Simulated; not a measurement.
# Ir3Zr3Rh3, a composed functional: a self-consistent calculation at fixed positions

Program: an electronic-structure code (development build), plane waves with its own PAW datasets. The cell is a known structure type with other elements put in, then strained and with its atoms displaced. It was generated, and needn't be a real material.

## Input

Lengths are in Å, energies in eV and positions fractional. Keys for the starting density, mixing and convergence are left out.

```yaml
crystal:
  lattice:
    - [6.561899, -0.010337, -0.014644]
    - [-3.289902, 5.738675, 0.050906]
    - [-0.007324, 0.02517, 3.286669]
  atoms:
    - { symbol: Ir, position: [0.00374, 0.002679, 0.509117] }
    - { symbol: Zr, position: [0.59662, 0.994327, 0.497191] }
    - { symbol: Zr, position: [0.39629, 0.392708, 0.49685] }
    - { symbol: Zr, position: [0.999358, 0.607567, 0.502338] }
    - { symbol: Rh, position: [0.271388, 0.005021, 0.005755] }
    - { symbol: Rh, position: [0.731244, 0.723337, 0.008637] }
    - { symbol: Rh, position: [0.998126, 0.259557, 0.990145] }
    - { symbol: Ir, position: [0.335933, 0.665775, 0.999726] }
    - { symbol: Ir, position: [0.670915, 0.335704, 0.996594] }
kpoints:
  mp_grid: { grid: [3, 3, 6], shift: [0.0, 0.0, 0.0] }
magnetization:
  spin_polarized: false
scf:
  occupations: { method: tetrahedron }
  lower_state_search: "off"
hamiltonian:
  pseudopotentials: { kind: paw }
  xc: { exchange: slater, correlation: lda }
basis:
  ecutwfc: 420
```

## Result

- Free energy: -66058.9983 eV per cell, -7339.8887 eV per atom (its zero depends on the PAW datasets)
- Valence electrons: 138
- k-points at the start of the run: 28
- Spin: not polarised

Electrons near each atom are the smooth valence density's integral over a sphere (radii in Å: Ir 1.40, Zr 1.40, Rh 1.40). The spheres may overlap, only waves up to 11 Å⁻¹ are summed, and the values aren't ionic charges.

| Atom | Electrons |
|---|---|
| Ir 1 | 16.97 |
| Zr 2 | 10.71 |
| Zr 3 | 10.75 |
| Zr 4 | 10.72 |
| Rh 5 | 17.12 |
| Rh 6 | 17.09 |
| Rh 7 | 17.08 |
| Ir 8 | 16.81 |
| Ir 9 | 16.87 |

Long-wave Fourier components of the smooth valence density, as its integral over the cell times exp(-iG·r), in electrons:

| h k l | d, Å | Re | Im |
|---|---|---|---|
| 0 1 0 | 5.733 | 5.74 | -0.46 |
| 1 -1 0 | 5.703 | 6.74 | -1.06 |
| 1 0 0 | 5.688 | 5.23 | -0.14 |
| 1 -2 0 | 3.307 | 9.01 | -9.51 |
| 1 1 0 | 3.298 | 9.88 | -13.0 |
| 0 0 1 | 3.286 | 25.4 | 0.39 |
| 2 -1 0 | 3.281 | 11.2 | 10.1 |
| 0 1 1 | 2.870 | -6.90 | -0.41 |
| 0 2 0 | 2.866 | -1.29 | -2.65 |
| 1 -1 -1 | 2.862 | -6.50 | 0.26 |
| 2 -2 0 | 2.851 | -1.84 | -0.35 |
| 1 0 1 | 2.850 | -7.77 | 2.17 |
| 2 0 0 | 2.844 | -0.78 | 0.75 |
| 1 0 -1 | 2.841 | -7.77 | -0.71 |

This state isn't known to be the ground state.
